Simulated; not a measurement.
# P2Ir2Sb, PBEsol with spin-orbit coupling: a self-consistent calculation at fixed positions

Program: an electronic-structure code (development build), plane waves with its own PAW datasets. The cell is a known structure type with other elements put in, at an estimated volume. It was generated, and needn't be a real material.

## Input

Lengths are in Å, energies in eV and positions fractional. Keys for the starting density, mixing and convergence are left out.

```yaml
crystal:
  lattice:
    - [0.0, 3.806527, 0.0]
    - [3.806527, 0.0, 0.0]
    - [1.903263, 1.903263, -6.063818]
  atoms:
    - { symbol: P, position: [0.3523, 0.3523, 0.2954] }
    - { symbol: P, position: [0.6477, 0.6477, 0.7046] }
    - { symbol: Ir, position: [0.75, 0.25, 0.5] }
    - { symbol: Ir, position: [0.25, 0.75, 0.5] }
    - { symbol: Sb, position: [0.0, 0.0, 0.0] }
kpoints:
  mp_grid: { grid: [5, 5, 3], shift: [0.5, 0.5, 0.5] }
magnetization:
  noncollinear: true
  spin_orbit: true
scf:
  occupations: { method: fermi_dirac }
hamiltonian:
  pseudopotentials: { kind: paw_fr }
  xc: pbesol
basis:
  ecutwfc: 420
```

## Result

- Free energy: -31550.7888 eV per cell, -6310.1578 eV per atom (its zero depends on the PAW datasets)
- Energy extrapolated to zero smearing: -31550.7312 eV per cell
- Valence electrons: 59
- k-points at the start of the run: 24
- Spin: spinor wavefunctions, with every site's spin moment under 0.01 μB

Electrons near each atom are the smooth valence density's integral over a sphere (radii in Å: P 1.39, Ir 1.40, Sb 1.40). The spheres may overlap, only waves up to 11 Å⁻¹ are summed, and the values aren't ionic charges.

| Atom | Electrons |
|---|---|
| P 1 | 5.45 |
| P 2 | 5.45 |
| Ir 3 | 16.65 |
| Ir 4 | 16.65 |
| Sb 5 | 12.82 |

Long-wave Fourier components of the smooth valence density, as its integral over the cell times exp(-iG·r), in electrons:

| h k l | d, Å | Re | Im |
|---|---|---|---|
| 0 0 1 | 6.064 | -18.8 | 0.00 |
| 0 1 1 | 3.632 | 7.13 | 0.00 |
| 1 0 0 | 3.632 | 7.13 | 0.00 |
| 1 0 1 | 3.632 | 7.13 | 0.00 |
| 0 1 0 | 3.632 | 7.13 | 0.00 |
| 0 0 2 | 3.032 | 26.0 | 0.00 |
| 0 1 2 | 2.771 | 10.9 | 0.00 |
| 1 0 -1 | 2.771 | 10.9 | 0.00 |
| 0 1 -1 | 2.771 | 10.9 | 0.00 |
| 1 0 2 | 2.771 | 10.9 | 0.00 |
| 1 1 1 | 2.692 | -7.10 | 0.00 |
| 1 -1 0 | 2.692 | -7.10 | 0.00 |
| 1 1 0 | 2.460 | 22.6 | 0.00 |
| 1 1 2 | 2.460 | 22.6 | 0.00 |

This state isn't known to be the ground state.
